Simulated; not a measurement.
# Pb5Dy5Au5, PBE: a self-consistent calculation at fixed positions

Program: an electronic-structure code (development build), plane waves with its own PAW datasets. The cell is a slab in vacuum. It was generated, and needn't be a real material.

## Input

Lengths are in Å, energies in eV and positions fractional. Keys for the starting density, mixing and convergence are left out.

```yaml
crystal:
  lattice:
    - [6.801043, 0.0, 0.0]
    - [0.055884, 4.782124, 0.0]
    - [0.0, 0.0, 20.452672]
  atoms:
    - { symbol: Pb, position: [0.249403, 0.747259, 0.067837] }
    - { symbol: Pb, position: [0.778866, 0.269857, 0.168725] }
    - { symbol: Pb, position: [0.258475, 0.782393, 0.295675] }
    - { symbol: Pb, position: [0.760684, 0.307237, 0.418023] }
    - { symbol: Pb, position: [0.202005, 0.803672, 0.53332] }
    - { symbol: Dy, position: [0.75283, 0.750918, 0.041578] }
    - { symbol: Dy, position: [0.266994, 0.248528, 0.187971] }
    - { symbol: Dy, position: [0.770719, 0.801461, 0.289226] }
    - { symbol: Dy, position: [0.256947, 0.256057, 0.41014] }
    - { symbol: Dy, position: [0.788726, 0.727955, 0.528903] }
    - { symbol: Au, position: [0.488172, 0.188304, 0.069163] }
    - { symbol: Au, position: [0.956784, 0.822134, 0.172819] }
    - { symbol: Au, position: [0.501014, 0.243492, 0.300898] }
    - { symbol: Au, position: [0.026061, 0.791894, 0.405597] }
    - { symbol: Au, position: [0.496593, 0.301359, 0.529648] }
kpoints:
  mp_grid: { grid: [3, 4, 1], shift: [0.5, 0.0, 0.0] }
magnetization:
  spin_polarized: false
scf:
  occupations: { method: fermi_dirac }
  lower_state_search: "off"
hamiltonian:
  pseudopotentials: { kind: paw }
  xc: pbe
basis:
  ecutwfc: 420
```

## Result

- Free energy: -178291.3903 eV per cell, -11886.0927 eV per atom (its zero depends on the PAW datasets)
- Energy extrapolated to zero smearing: -178289.3286 eV per cell
- Valence electrons: 265
- k-points at the start of the run: 7
- Spin: not polarised

Electrons near each atom are the smooth valence density's integral over a sphere (radii in Å: Pb 1.40, Dy 1.40, Au 1.40). The spheres may overlap, only waves up to 11 Å⁻¹ are summed, and the values aren't ionic charges.

| Atom | Electrons |
|---|---|
| Pb 1 | 12.09 |
| Pb 2 | 12.25 |
| Pb 3 | 12.20 |
| Pb 4 | 12.12 |
| Pb 5 | 12.08 |
| Dy 6 | 17.86 |
| Dy 7 | 17.93 |
| Dy 8 | 17.96 |
| Dy 9 | 17.98 |
| Dy 10 | 17.94 |
| Au 11 | 17.93 |
| Au 12 | 18.11 |
| Au 13 | 18.01 |
| Au 14 | 18.04 |
| Au 15 | 17.82 |

Long-wave Fourier components of the smooth valence density, as the integral over the cell of the density times exp(-iG·r), in electrons:

| h k l | d, Å | Re | Im |
|---|---|---|---|
| 0 0 1 | 20.453 | -38.6 | -134 |
| 0 0 2 | 10.226 | 32.2 | -19.3 |
| 0 0 3 | 6.818 | -24.0 | -21.8 |
| 1 0 0 | 6.801 | -7.81 | 5.32 |
| 1 0 1 | 6.453 | -9.87 | 2.61 |
| 1 0 -1 | 6.453 | -4.26 | 10.8 |
| 1 0 2 | 5.663 | -1.74 | 15.2 |
| 1 0 -2 | 5.663 | -17.3 | -0.58 |
| 0 0 4 | 5.113 | 16.3 | -35.3 |
| 1 0 3 | 4.815 | -29.6 | -8.35 |
| 1 0 -3 | 4.815 | -11.6 | 14.4 |
| 0 1 0 | 4.782 | 15.4 | 9.89 |
| 0 1 1 | 4.657 | 3.32 | -11.3 |
| 0 1 -1 | 4.657 | 16.1 | 20.0 |

This state isn't known to be the ground state. Spin polarisation was switched off, and a magnetic state may lie much lower.
